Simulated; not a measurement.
# CuN2P2S2, r2SCAN +U with spin-orbit coupling: a self-consistent calculation at fixed positions

Program: an electronic-structure code (development build), plane waves with its own PAW datasets. The cell is a known structure type with other elements put in, then strained and with its atoms displaced. It was generated, and needn't be a real material.

## Input

Lengths are in Å, energies in eV and positions fractional. Keys for the starting density, mixing and convergence are left out.

```yaml
crystal:
  lattice:
    - [-0.001005, 4.012024, -0.00066]
    - [5.825043, -2.007471, 0.003341]
    - [2.052189, 0.000557, -6.51621]
  atoms:
    - { symbol: Cu, position: [0.993356, 0.000606, 0.004872], spin: 1, spin_axis: [0.30039, 8.0e-05, -0.95382] }
    - { symbol: "N", position: [0.861916, 0.733314, 0.831165] }
    - { symbol: "N", position: [0.132078, 0.259249, 0.17007] }
    - { symbol: P, position: [0.760782, 0.518794, 0.793187] }
    - { symbol: P, position: [0.230678, 0.469932, 0.216017] }
    - { symbol: S, position: [0.611256, 0.23766, 0.758259] }
    - { symbol: S, position: [0.388298, 0.76251, 0.255831] }
kpoints:
  mp_grid: { grid: [5, 3, 3], shift: [0.5, 0.5, 0.5] }
magnetization:
  noncollinear: true
  spin_orbit: true
scf:
  occupations: { method: fermi_dirac }
hamiltonian:
  pseudopotentials: { kind: paw_fr }
  xc: r2scan
  hubbard:
    projectors: all-electron-ortho-atomic
    sites: [{ species: Cu, l: d, u_eff: 1.46 }]
basis:
  ecutwfc: 500
```

## Result

- Free energy: -10719.8144 eV per cell, -1531.4021 eV per atom (its zero depends on the PAW datasets)
- Energy extrapolated to zero smearing: -10719.7818 eV per cell
- Valence electrons: 51
- k-points at the start of the run: 45
- Spin: spinor wavefunctions, with every site's spin moment under 0.01 μB

Electrons near each atom are the smooth valence density's integral over a sphere (radii in Å: Cu 1.40, N 1.02, P 1.39, S 1.32). The spheres may overlap, only waves up to 11 Å⁻¹ are summed, and the values aren't ionic charges.

| Atom | Electrons |
|---|---|
| Cu 1 | 18.24 |
| N 2 | 5.24 |
| N 3 | 5.24 |
| P 4 | 6.97 |
| P 5 | 6.77 |
| S 6 | 5.75 |
| S 7 | 5.62 |

Eigenvalues of the Hubbard occupation matrices (spin and orbital together):

- Cu 1 3d: 0.95 0.95 0.98 0.98 0.99 0.99 0.99 0.99 1.00 1.00

Long-wave Fourier components of the smooth valence density, as its integral over the cell times exp(-iG·r), in electrons:

| h k l | d, Å | Re | Im |
|---|---|---|---|
| 0 0 1 | 6.517 | 24.2 | -0.65 |
| 0 1 0 | 5.556 | 10.3 | -0.32 |
| 0 1 1 | 5.040 | 15.2 | -1.15 |
| 1 -1 0 | 3.774 | 16.8 | 0.69 |
| 1 0 0 | 3.773 | 16.3 | 0.77 |
| 0 1 -1 | 3.714 | 15.1 | 0.28 |
| 1 -1 -1 | 3.420 | 4.44 | 0.87 |
| 1 0 1 | 3.420 | 4.61 | 0.32 |
| 0 1 2 | 3.272 | 12.1 | -1.15 |
| 0 0 2 | 3.259 | 1.83 | -0.16 |
| 1 -1 1 | 3.131 | 29.3 | -0.14 |
| 1 0 -1 | 3.130 | 28.9 | 1.61 |
| 0 2 1 | 2.887 | 14.0 | -0.62 |
| 0 2 0 | 2.778 | 5.57 | -0.18 |

This state isn't known to be the ground state.
